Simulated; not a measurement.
# EuPdCe3, PBE +U with spin-orbit coupling: a self-consistent calculation at fixed positions

Program: an electronic-structure code (development build), plane waves with its own PAW datasets. The cell is a known structure type with other elements put in, then strained and with its atoms displaced. It was generated, and needn't be a real material.

## Input

Lengths are in Å, energies in eV and positions fractional. Keys for the starting density, mixing and convergence are left out.

```yaml
crystal:
  lattice:
    - [0.026298, 5.056828, 0.022291]
    - [5.092075, 0.026298, 0.069612]
    - [2.477586, 2.515432, -5.919348]
  atoms:
    - { symbol: Eu, position: [0.988865, 0.98105, 0.003651] }
    - { symbol: Pd, position: [0.638584, 0.654685, 0.712631] }
    - { symbol: Ce, position: [0.75917, 0.251304, 0.527505] }
    - { symbol: Ce, position: [0.239141, 0.733307, 0.512097] }
    - { symbol: Ce, position: [0.435757, 0.398974, 0.176667] }
kpoints:
  mp_grid: { grid: [4, 4, 3], shift: [0.0, 0.0, 0.5] }
magnetization:
  noncollinear: true
  spin_orbit: true
scf:
  occupations: { method: fermi_dirac }
hamiltonian:
  pseudopotentials: { kind: paw_fr }
  xc: pbe
  hubbard:
    projectors: all-electron-ortho-atomic
    sites: [{ species: Eu, l: f, u_eff: 5.34 }]
basis:
  ecutwfc: 420
```

## Result

- Free energy: -35488.5492 eV per cell, -7097.7098 eV per atom (its zero depends on the PAW datasets)
- Energy extrapolated to zero smearing: -35488.2211 eV per cell
- Valence electrons: 71
- k-points at the start of the run: 26
- Spin: spinor wavefunctions, with every site's spin moment under 0.01 μB

Electrons near each atom are the smooth valence density's integral over a sphere (radii in Å: Eu 1.40, Pd 1.40, Ce 1.40). The spheres may overlap, only waves up to 11 Å⁻¹ are summed, and the values aren't ionic charges.

| Atom | Electrons |
|---|---|
| Eu 1 | 14.54 |
| Pd 2 | 17.46 |
| Ce 3 | 9.47 |
| Ce 4 | 9.48 |
| Ce 5 | 9.48 |

Eigenvalues of the Hubbard occupation matrices (spin and orbital together):

- Eu 1 4f: 0.01 0.01 0.01 0.01 0.01 0.01 0.06 0.06 1.00 1.00 1.00 1.00 1.00 1.00

Long-wave Fourier components of the smooth valence density, as its integral over the cell times exp(-iG·r), in electrons:

| h k l | d, Å | Re | Im |
|---|---|---|---|
| 0 0 1 | 5.963 | -3.67 | 9.25 |
| 0 1 0 | 4.729 | -2.88 | 9.21 |
| 1 0 0 | 4.670 | -3.00 | 9.25 |
| 1 0 1 | 4.641 | -3.68 | -6.13 |
| 0 1 1 | 4.636 | -2.53 | -6.35 |
| 1 1 1 | 3.606 | 18.2 | 1.72 |
| 1 -1 0 | 3.569 | 17.9 | -0.02 |
| 0 1 -1 | 3.176 | 22.1 | 0.87 |
| 1 0 -1 | 3.138 | 20.2 | 1.43 |
| 1 1 0 | 3.121 | 18.4 | -5.06 |
| 1 0 2 | 3.112 | 23.4 | -0.17 |
| 0 1 2 | 3.093 | 18.8 | -0.01 |
| 1 -1 1 | 3.080 | 16.1 | 4.35 |
| 1 1 2 | 3.051 | 17.8 | 6.87 |

A later search on this cell and these settings reached a state 1291 meV per atom lower, so the state above isn't the ground state. An open f shell has many self-consistent states, and a run often ends in a higher one.
